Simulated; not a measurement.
# C2S4, a composed functional: a self-consistent calculation at fixed positions

Program: an electronic-structure code (development build), plane waves with its own PAW datasets. The cell matches entry 1506830 of the Crystallography Open Database, at 1.001 times its volume per atom.

## Input

Lengths are in Å, energies in eV and positions fractional. Keys for the starting density, mixing and convergence are left out.

```yaml
crystal:
  lattice:
    - [2.909038, 2.6087, 0.0]
    - [2.909038, -2.6087, 0.0]
    - [0.0, 0.0, -8.050003]
  atoms:
    - { symbol: C, position: [0.0, 0.0, 0.0] }
    - { symbol: C, position: [0.5, 0.5, 0.5] }
    - { symbol: S, position: [0.2237, 0.7763, 0.8732] }
    - { symbol: S, position: [0.2763, 0.7237, 0.3732] }
    - { symbol: S, position: [0.7763, 0.2237, 0.1268] }
    - { symbol: S, position: [0.7237, 0.2763, 0.6268] }
kpoints:
  mp_grid: { grid: [5, 5, 3], shift: [0.5, 0.5, 0.0] }
magnetization:
  spin_polarized: false
scf:
  occupations: { method: cold, width: 0.0246 }
  lower_state_search: "off"
hamiltonian:
  pseudopotentials: { kind: paw }
  xc: { exchange: { rpbe: 0.8, rpw86: 0.2 }, correlation: lda }
basis:
  ecutwfc: 420
```

## Result

- Free energy: -4211.8795 eV per cell, -701.9799 eV per atom (its zero depends on the PAW datasets)
- Energy extrapolated to zero smearing: -4211.8795 eV per cell
- Valence electrons: 32
- k-points at the start of the run: 18
- Spin: not polarised

Electrons near each atom are the smooth valence density's integral over a sphere (radii in Å: C 1.06, S 1.32). The spheres may overlap, only waves up to 11 Å⁻¹ are summed, and the values aren't ionic charges.

| Atom | Electrons |
|---|---|
| C 1 | 4.36 |
| C 2 | 4.36 |
| S 3 | 5.77 |
| S 4 | 5.77 |
| S 5 | 5.77 |
| S 6 | 5.77 |

Long-wave Fourier components of the smooth valence density, as its integral over the cell times exp(-iG·r), in electrons:

| h k l | d, Å | Re | Im |
|---|---|---|---|
| 0 0 2 | 4.025 | 5.57 | 0.00 |
| 0 1 1 | 3.498 | 6.75 | 0.00 |
| 0 1 -1 | 3.498 | 6.75 | 0.00 |
| 1 0 1 | 3.498 | 6.75 | 0.00 |
| 1 0 -1 | 3.498 | 6.75 | 0.00 |
| 1 1 0 | 2.909 | 14.1 | 0.00 |
| 0 1 2 | 2.795 | -9.06 | 0.00 |
| 0 1 -2 | 2.795 | 9.06 | 0.00 |
| 1 0 2 | 2.795 | 9.06 | 0.00 |
| 1 0 -2 | 2.795 | -9.06 | 0.00 |
| 1 -1 0 | 2.609 | -3.67 | 0.00 |
| 1 -1 1 | 2.482 | 1.97 | 0.00 |
| 1 -1 -1 | 2.482 | -1.97 | 0.00 |
| 1 1 2 | 2.358 | 3.39 | 0.00 |

This state isn't known to be the ground state.
